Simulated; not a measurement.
# PdI2Cs2Br4, r2SCAN: a self-consistent calculation at fixed positions

Program: an electronic-structure code (development build), plane waves with its own PAW datasets. The cell is strained, with displaced atoms. It was generated, and needn't be a real material.

## Input

Lengths are in Å, energies in eV and positions fractional. Keys for the starting density, mixing and convergence are left out.

```yaml
crystal:
  lattice:
    - [-4.162198, 4.017225, 4.635725]
    - [3.960776, -4.19252, 4.611311]
    - [4.436545, 4.466867, -4.799526]
  atoms:
    - { symbol: Pd, position: [0.988256, 0.992785, 0.988774] }
    - { symbol: I, position: [0.342138, 0.348113, 0.999288] }
    - { symbol: I, position: [0.656884, 0.633136, 0.984237] }
    - { symbol: Cs, position: [0.758832, 0.273169, 0.505125] }
    - { symbol: Cs, position: [0.239224, 0.743473, 0.495409] }
    - { symbol: Br, position: [0.197538, 0.214339, 0.411995] }
    - { symbol: Br, position: [0.18594, 0.804767, 0.985428] }
    - { symbol: Br, position: [0.800545, 0.821405, 0.59874] }
    - { symbol: Br, position: [0.791201, 0.187806, 0.977565] }
kpoints:
  mp_grid: { grid: [3, 3, 3], shift: [0.5, 0.5, 0.0] }
magnetization:
  spin_polarized: false
scf:
  occupations: { method: fermi_dirac }
  lower_state_search: "off"
hamiltonian:
  pseudopotentials: { kind: paw }
  xc: r2scan
basis:
  ecutwfc: 500
```

## Result

- Free energy: -44594.2933 eV per cell, -4954.9215 eV per atom (its zero depends on the PAW datasets)
- Energy extrapolated to zero smearing: -44594.2879 eV per cell
- Valence electrons: 98
- k-points at the start of the run: 14
- Spin: not polarised

Electrons near each atom are the smooth valence density's integral over a sphere (radii in Å: Pd 1.40, I 1.40, Cs 1.40, Br 1.40). The spheres may overlap, only waves up to 11 Å⁻¹ are summed, and the values aren't ionic charges.

| Atom | Electrons |
|---|---|
| Pd 1 | 17.58 |
| I 2 | 15.00 |
| I 3 | 15.00 |
| Cs 4 | 6.67 |
| Cs 5 | 6.68 |
| Br 6 | 6.08 |
| Br 7 | 6.30 |
| Br 8 | 6.14 |
| Br 9 | 6.26 |

Long-wave Fourier components of the smooth valence density, as the integral over the cell of the density times exp(-iG·r), in electrons:

| h k l | d, Å | Re | Im |
|---|---|---|---|
| 0 1 -1 | 6.356 | 6.24 | -1.14 |
| 1 0 -1 | 6.340 | 7.59 | 0.76 |
| 0 0 1 | 6.155 | 33.9 | 4.31 |
| 1 0 0 | 6.132 | 7.91 | 1.39 |
| 0 1 0 | 6.079 | 4.22 | -0.66 |
| 1 -1 0 | 5.774 | 34.2 | -1.00 |
| 1 1 -1 | 4.618 | 13.9 | 0.21 |
| 1 -1 1 | 4.233 | 34.6 | 0.04 |
| 1 -1 -1 | 4.189 | 34.5 | -3.33 |
| 1 1 -2 | 3.800 | 13.5 | -1.09 |
| 0 1 -2 | 3.646 | -3.36 | -0.92 |
| 1 0 -2 | 3.628 | -0.75 | -0.69 |
| 2 0 -1 | 3.614 | 12.6 | 1.78 |
| 0 2 -1 | 3.598 | 16.5 | -1.98 |

This state isn't known to be the ground state.
